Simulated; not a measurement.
# Zr12Ga8, revPBE: a self-consistent calculation at fixed positions

Program: an electronic-structure code (development build), plane waves with its own PAW datasets. The cell is disordered. It was generated, and needn't be a real material.

## Input

Lengths are in Å, energies in eV and positions fractional. Keys for the starting density, mixing and convergence are left out.

```yaml
crystal:
  lattice:
    - [7.900059, -1.30952, -0.952309]
    - [0.084304, 6.793907, 0.70948]
    - [-0.097594, -1.15062, 7.42647]
  atoms:
    - { symbol: Zr, position: [0.796344, 0.532492, 0.65979] }
    - { symbol: Zr, position: [0.090989, 0.576185, 0.062012] }
    - { symbol: Zr, position: [0.586984, 0.261866, 0.925492] }
    - { symbol: Zr, position: [0.036881, 0.282892, 0.766572] }
    - { symbol: Zr, position: [0.397676, 0.192428, 0.52169] }
    - { symbol: Zr, position: [0.780006, 0.873309, 0.266417] }
    - { symbol: Zr, position: [0.433404, 0.85296, 0.069512] }
    - { symbol: Zr, position: [0.34927, 0.359092, 0.177405] }
    - { symbol: Zr, position: [0.048042, 0.240785, 0.385129] }
    - { symbol: Zr, position: [0.156735, 0.711698, 0.71538] }
    - { symbol: Zr, position: [0.144889, 0.852254, 0.362858] }
    - { symbol: Zr, position: [0.97106, 0.932702, 0.957175] }
    - { symbol: Ga, position: [0.466025, 0.912542, 0.719178] }
    - { symbol: Ga, position: [0.358112, 0.453309, 0.772867] }
    - { symbol: Ga, position: [0.829025, 0.38403, 0.1793] }
    - { symbol: Ga, position: [0.272599, 0.07644, 0.856054] }
    - { symbol: Ga, position: [0.658176, 0.752198, 0.867911] }
    - { symbol: Ga, position: [0.803661, 0.983968, 0.613336] }
    - { symbol: Ga, position: [0.642002, 0.516779, 0.341541] }
    - { symbol: Ga, position: [0.604988, 0.168864, 0.274272] }
kpoints:
  mp_grid: { grid: [3, 3, 3], shift: [0.0, 0.0, 0.0] }
magnetization:
  spin_polarized: false
scf:
  occupations: { method: fermi_dirac, width: 0.0917 }
  lower_state_search: "off"
hamiltonian:
  pseudopotentials: { kind: paw }
  xc: revpbe
basis:
  ecutwfc: 420
```

## Result

- Free energy: -80552.7691 eV per cell, -4027.6385 eV per atom (its zero depends on the PAW datasets)
- Energy extrapolated to zero smearing: -80552.5020 eV per cell
- Valence electrons: 248
- k-points at the start of the run: 14
- Spin: not polarised

Electrons near each atom are the smooth valence density's integral over a sphere (radii in Å: Zr 1.40, Ga 1.40). The spheres may overlap, only waves up to 11 Å⁻¹ are summed, and the values aren't ionic charges.

| Atom | Electrons |
|---|---|
| Zr 1 | 10.15 |
| Zr 2 | 10.37 |
| Zr 3 | 10.28 |
| Zr 4 | 10.44 |
| Zr 5 | 10.29 |
| Zr 6 | 10.24 |
| Zr 7 | 10.21 |
| Zr 8 | 10.25 |
| Zr 9 | 10.18 |
| Zr 10 | 10.41 |
| Zr 11 | 10.14 |
| Zr 12 | 10.26 |
| Ga 13 | 12.60 |
| Ga 14 | 12.37 |
| Ga 15 | 12.53 |
| Ga 16 | 12.70 |
| Ga 17 | 12.43 |
| Ga 18 | 12.08 |
| Ga 19 | 12.53 |
| Ga 20 | 12.66 |

Long-wave Fourier components of the smooth valence density, as its integral over the cell times exp(-iG·r), in electrons:

| h k l | d, Å | Re | Im |
|---|---|---|---|
| 1 0 0 | 7.906 | -11.5 | 5.26 |
| 0 0 1 | 7.457 | 13.1 | 12.5 |
| 0 1 0 | 6.726 | 8.58 | -10.0 |
| 1 0 -1 | 5.763 | -26.6 | -5.00 |
| 1 -1 0 | 5.609 | 2.06 | -12.4 |
| 0 1 -1 | 5.172 | 11.4 | -2.84 |
| 1 0 1 | 5.140 | 15.8 | -12.0 |
| 0 1 1 | 4.834 | -19.9 | 19.7 |
| 1 1 0 | 4.745 | -11.0 | 3.49 |
| 1 -1 -1 | 4.536 | 6.37 | -5.20 |
| 1 -1 1 | 4.431 | -20.6 | 10.4 |
| 1 1 -1 | 4.233 | -9.66 | 17.1 |
| 2 0 0 | 3.953 | -6.35 | -3.26 |
| 1 1 1 | 3.807 | 1.37 | -16.1 |

This state isn't known to be the ground state.
